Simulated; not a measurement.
# Ba2FeMoO6, PBE: a self-consistent calculation at fixed positions

Program: an electronic-structure code (development build), plane waves with its own PAW datasets. The cell is strained, with displaced atoms. It was generated, and needn't be a real material.

## Input

Lengths are in Å, energies in eV and positions fractional. Keys for the starting density, mixing and convergence are left out.

```yaml
crystal:
  lattice:
    - [0.091571, 4.081391, 4.082971]
    - [4.036369, 0.118591, 4.05595]
    - [4.133328, 4.15133, 0.021632]
  atoms:
    - { symbol: Ba, position: [0.224361, 0.278599, 0.261968] }
    - { symbol: Ba, position: [0.770309, 0.768713, 0.721491] }
    - { symbol: Fe, position: [0.539693, 0.455233, 0.530768] }
    - { symbol: Mo, position: [0.009643, 0.002075, 0.029214] }
    - { symbol: O, position: [0.745615, 0.288119, 0.23413] }
    - { symbol: O, position: [0.237468, 0.700629, 0.274059] }
    - { symbol: O, position: [0.248771, 0.769216, 0.762674] }
    - { symbol: O, position: [0.764553, 0.208542, 0.777998] }
    - { symbol: O, position: [0.242828, 0.233926, 0.769208] }
    - { symbol: O, position: [0.779731, 0.748665, 0.233595] }
kpoints:
  mp_grid: { grid: [4, 4, 4], shift: [0.0, 0.0, 0.5] }
magnetization:
  spin_polarized: false
scf:
  occupations: { method: fermi_dirac, width: 0.0362 }
  lower_state_search: "off"
hamiltonian:
  pseudopotentials: { kind: paw }
  xc: pbe
basis:
  ecutwfc: 420
```

## Result

- Free energy: -24745.7285 eV per cell, -2474.5728 eV per atom (its zero depends on the PAW datasets)
- Energy extrapolated to zero smearing: -24745.7274 eV per cell
- Valence electrons: 86
- k-points at the start of the run: 32
- Spin: not polarised

Electrons near each atom are the smooth valence density's integral over a sphere (radii in Å: Ba 1.40, Fe 1.40, Mo 1.40, O 0.95). The spheres may overlap, only waves up to 11 Å⁻¹ are summed, and the values aren't ionic charges.

| Atom | Electrons |
|---|---|
| Ba 1 | 7.46 |
| Ba 2 | 7.44 |
| Fe 3 | 15.84 |
| Mo 4 | 13.38 |
| O 5 | 5.69 |
| O 6 | 5.68 |
| O 7 | 5.64 |
| O 8 | 5.69 |
| O 9 | 5.70 |
| O 10 | 5.67 |

Long-wave Fourier components of the smooth valence density, as its integral over the cell times exp(-iG·r), in electrons:

| h k l | d, Å | Re | Im |
|---|---|---|---|
| 1 1 1 | 4.767 | -0.83 | -0.29 |
| 0 0 1 | 4.733 | -2.34 | 0.64 |
| 1 0 0 | 4.625 | 1.02 | 2.64 |
| 0 1 0 | 4.584 | -3.41 | -3.70 |
| 1 1 0 | 4.058 | 21.9 | 2.44 |
| 1 0 1 | 4.053 | 20.8 | -7.44 |
| 0 1 1 | 4.036 | 22.1 | 3.79 |
| 1 1 2 | 2.929 | 15.0 | -5.85 |
| 2 1 1 | 2.885 | 14.9 | -8.43 |
| 1 0 -1 | 2.864 | 15.6 | 1.86 |
| 1 2 1 | 2.859 | 15.0 | 3.97 |
| 0 1 -1 | 2.851 | 14.9 | -0.90 |
| 1 -1 0 | 2.796 | 14.0 | -5.19 |
| 2 1 2 | 2.483 | -3.22 | 2.71 |

This state isn't known to be the ground state.
